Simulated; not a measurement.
# N4Ni2, a composed functional: a self-consistent calculation at fixed positions

Program: an electronic-structure code (development build), plane waves with its own PAW datasets. The cell is a known structure type with other elements put in, at an estimated volume. It was generated, and needn't be a real material.

## Input

Lengths are in Å, energies in eV and positions fractional. Keys for the starting density, mixing and convergence are left out.

```yaml
crystal:
  lattice:
    - [4.47077754, 0.0, 0.0]
    - [0.0, 4.47077754, 0.0]
    - [0.0, 0.0, 3.04537145]
  atoms:
    - { symbol: "N", position: [0.3046, 0.3046, 0.0] }
    - { symbol: "N", position: [0.1954, 0.8046, 0.5] }
    - { symbol: "N", position: [0.6954, 0.6954, 0.0] }
    - { symbol: "N", position: [0.8046, 0.1954, 0.5] }
    - { symbol: Ni, position: [0.0, 0.0, 0.0], spin: 2.0 }
    - { symbol: Ni, position: [0.5, 0.5, 0.5], spin: 2.0 }
kpoints:
  mp_grid: { grid: [4, 4, 6], shift: [0, 0, 0] }
magnetization:
  spin_polarized: true
scf:
  occupations: { method: fermi_dirac, width: 0.0984 }
hamiltonian:
  pseudopotentials: { kind: paw }
  xc:
    exchange: hjs_pbesol
    correlation: pbesol
    exx: { coeff: 0.203, omega: 0.239 }
basis:
  ecutwfc: 420
```

## Result

- Free energy: -13132.6478 eV per cell, -2188.7746 eV per atom (its zero depends on the PAW datasets)
- Energy extrapolated to zero smearing: -13132.6386 eV per cell
- Valence electrons: 56
- k-points at the start of the run: 24
- Spin: collinear
- Total spin moment of the cell: about 0.0 μB

Electrons near each atom are the smooth valence density's integral over a sphere (radii in Å: N 1.02, Ni 1.38). The spheres may overlap, only waves up to 11 Å⁻¹ are summed, and the values aren't ionic charges. The spin moments are the program's own, from other spheres that don't overlap.

| Atom | Electrons | Spin moment, μB |
|---|---|---|
| N 1 | 4.57 | -0.79 |
| N 2 | 4.57 | -0.79 |
| N 3 | 4.57 | 0.79 |
| N 4 | 4.57 | 0.79 |
| Ni 5 | 18.69 | 0.00 |
| Ni 6 | 18.69 | 0.00 |

Long-wave Fourier components of the smooth valence density, as its integral over the cell times exp(-iG·r), in electrons:

| h k l | d, Å | Re | Im |
|---|---|---|---|
| 1 1 0 | 3.161 | 29.1 | 0.00 |
| 1 -1 0 | 3.161 | 29.1 | 0.00 |
| 0 1 1 | 2.517 | 20.8 | 0.00 |
| 0 1 -1 | 2.517 | 20.8 | 0.00 |
| 1 0 1 | 2.517 | 20.8 | 0.00 |
| 1 0 -1 | 2.517 | 20.8 | 0.00 |
| 0 2 0 | 2.235 | 15.3 | 0.00 |
| 2 0 0 | 2.235 | 15.3 | 0.00 |
| 1 1 1 | 2.193 | -8.07 | 0.00 |
| 1 1 -1 | 2.193 | -8.07 | 0.00 |
| 1 -1 1 | 2.193 | 8.07 | 0.00 |
| 1 -1 -1 | 2.193 | 8.07 | 0.00 |
| 1 2 0 | 1.999 | 4.69 | 0.00 |
| 1 -2 0 | 1.999 | -4.69 | 0.00 |

This state isn't known to be the ground state.
